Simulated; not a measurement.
# Ir8B2Y2, PBE: a self-consistent calculation at fixed positions

Program: an electronic-structure code (development build), plane waves with its own PAW datasets. The cell is a known structure type with other elements put in, then strained and with its atoms displaced. It was generated, and needn't be a real material.

## Input

Lengths are in Å, energies in eV and positions fractional. Keys for the starting density, mixing and convergence are left out.

```yaml
crystal:
  lattice:
    - [5.252217, -0.009138, -0.028565]
    - [-2.634022, 4.543846, 0.148673]
    - [-0.039223, 0.21308, 7.356102]
  atoms:
    - { symbol: Ir, position: [0.320028, 0.655628, 0.002005] }
    - { symbol: Ir, position: [0.65636, 0.332166, 0.004829] }
    - { symbol: B, position: [0.335782, 0.669664, 0.500464] }
    - { symbol: B, position: [0.65974, 0.327564, 0.507864] }
    - { symbol: "Y", position: [0.995825, 0.993724, 0.498252] }
    - { symbol: "Y", position: [0.005322, 0.002901, 0.005774] }
    - { symbol: Ir, position: [0.49764, 0.99763, 0.278561] }
    - { symbol: Ir, position: [0.499451, 0.492561, 0.288445] }
    - { symbol: Ir, position: [0.993494, 0.504098, 0.285627] }
    - { symbol: Ir, position: [0.014115, 0.514941, 0.7122] }
    - { symbol: Ir, position: [0.519773, 0.508669, 0.726931] }
    - { symbol: Ir, position: [0.480564, 0.990354, 0.723201] }
kpoints:
  mp_grid: { grid: [4, 4, 3], shift: [0.0, 0.5, 0.5] }
magnetization:
  spin_polarized: false
scf:
  occupations: { method: fermi_dirac }
  lower_state_search: "off"
hamiltonian:
  pseudopotentials: { kind: paw }
  xc: pbe
basis:
  ecutwfc: 420
```

## Result

- Free energy: -103496.0074 eV per cell, -8624.6673 eV per atom (its zero depends on the PAW datasets)
- Energy extrapolated to zero smearing: -103495.8765 eV per cell
- Valence electrons: 164
- k-points at the start of the run: 24
- Spin: not polarised

Electrons near each atom are the smooth valence density's integral over a sphere (radii in Å: Ir 1.40, B 1.15, Y 1.40). The spheres may overlap, only waves up to 11 Å⁻¹ are summed, and the values aren't ionic charges.

| Atom | Electrons |
|---|---|
| Ir 1 | 16.38 |
| Ir 2 | 16.40 |
| B 3 | 3.25 |
| B 4 | 3.25 |
| Y 5 | 8.99 |
| Y 6 | 8.92 |
| Ir 7 | 16.49 |
| Ir 8 | 16.47 |
| Ir 9 | 16.46 |
| Ir 10 | 16.50 |
| Ir 11 | 16.47 |
| Ir 12 | 16.50 |

Long-wave Fourier components of the smooth valence density, as its integral over the cell times exp(-iG·r), in electrons:

| h k l | d, Å | Re | Im |
|---|---|---|---|
| 0 0 1 | 7.346 | 7.30 | -0.71 |
| 1 -1 0 | 4.551 | -26.2 | -3.98 |
| 1 0 0 | 4.539 | -26.4 | -1.92 |
| 0 1 0 | 4.534 | -27.2 | 2.31 |
| 0 1 1 | 3.963 | -7.85 | -1.58 |
| 1 -1 -1 | 3.937 | -5.03 | 0.07 |
| 1 0 1 | 3.896 | -5.37 | -1.30 |
| 1 0 -1 | 3.827 | -8.05 | -0.82 |
| 1 -1 1 | 3.803 | -4.53 | 0.25 |
| 0 1 -1 | 3.761 | -2.34 | -1.09 |
| 0 0 2 | 3.673 | -24.7 | 0.52 |
| 0 1 2 | 2.939 | 16.1 | -3.20 |
| 1 -1 -2 | 2.914 | 17.5 | -0.27 |
| 1 0 2 | 2.884 | 17.4 | -2.20 |

This state isn't known to be the ground state.
